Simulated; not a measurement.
# AgNMn3, a composed functional: a self-consistent calculation at fixed positions

Program: an electronic-structure code (development build), plane waves with its own PAW datasets. The cell matches entry 1509463 of the Crystallography Open Database, at 1.019 times its volume per atom.

## Input

Lengths are in Å, energies in eV and positions fractional. Keys for the starting density, mixing and convergence are left out.

```yaml
crystal:
  lattice:
    - [4.04467818, 0.0, 0.0]
    - [0.0, 4.04467818, 0.0]
    - [0.0, 0.0, 4.04467818]
  atoms:
    - { symbol: Ag, position: [0.0, 0.0, 0.0], spin: 0.0 }
    - { symbol: "N", position: [0.5, 0.5, 0.5], spin: 0.0 }
    - { symbol: Mn, position: [0.0, 0.5, 0.5], spin: 4.5 }
    - { symbol: Mn, position: [0.5, 0.0, 0.5], spin: 4.5 }
    - { symbol: Mn, position: [0.5, 0.5, 0.0], spin: 4.5 }
kpoints:
  mp_grid: { grid: [5, 5, 5], shift: [0, 0, 0] }
magnetization:
  spin_polarized: true
scf:
  occupations: { method: gaussian, width: 0.1004 }
hamiltonian:
  pseudopotentials: { kind: paw }
  xc: { preset: r2scan0, exx: 0.208 }
basis:
  ecutwfc: 500
```

## Result

- Free energy: -19698.0017 eV per cell, -3939.6003 eV per atom (its zero depends on the PAW datasets)
- Energy extrapolated to zero smearing: -19698.0003 eV per cell
- Valence electrons: 69
- k-points at the start of the run: 10
- Spin: collinear
- Total spin moment of the cell: about 11.2 μB

Electrons near each atom are the smooth valence density's integral over a sphere (radii in Å: Ag 1.40, N 1.02, Mn 1.40). The spheres may overlap, only waves up to 11 Å⁻¹ are summed, and the values aren't ionic charges. The spin moments are the program's own, from other spheres that don't overlap.

| Atom | Electrons | Spin moment, μB |
|---|---|---|
| Ag 1 | 18.27 | -0.09 |
| N 2 | 5.13 | -0.18 |
| Mn 3 | 14.50 | 3.57 |
| Mn 4 | 14.50 | 3.57 |
| Mn 5 | 14.50 | 3.57 |

Long-wave Fourier components of the smooth valence density, as its integral over the cell times exp(-iG·r), in electrons:

| h k l | d, Å | Re | Im |
|---|---|---|---|
| 0 0 1 | 4.045 | -0.95 | 0.00 |
| 0 1 0 | 4.045 | -0.95 | 0.00 |
| 1 0 0 | 4.045 | -0.95 | 0.00 |
| 0 1 1 | 2.860 | 5.40 | 0.00 |
| 0 1 -1 | 2.860 | 5.40 | 0.00 |
| 1 0 1 | 2.860 | 5.40 | 0.00 |
| 1 0 -1 | 2.860 | 5.40 | 0.00 |
| 1 1 0 | 2.860 | 5.40 | 0.00 |
| 1 -1 0 | 2.860 | 5.40 | 0.00 |
| 1 1 1 | 2.335 | 33.3 | 0.00 |
| 1 1 -1 | 2.335 | 33.3 | 0.00 |
| 1 -1 1 | 2.335 | 33.3 | 0.00 |
| 1 -1 -1 | 2.335 | 33.3 | 0.00 |
| 0 0 2 | 2.022 | 33.4 | 0.00 |

This state isn't known to be the ground state.
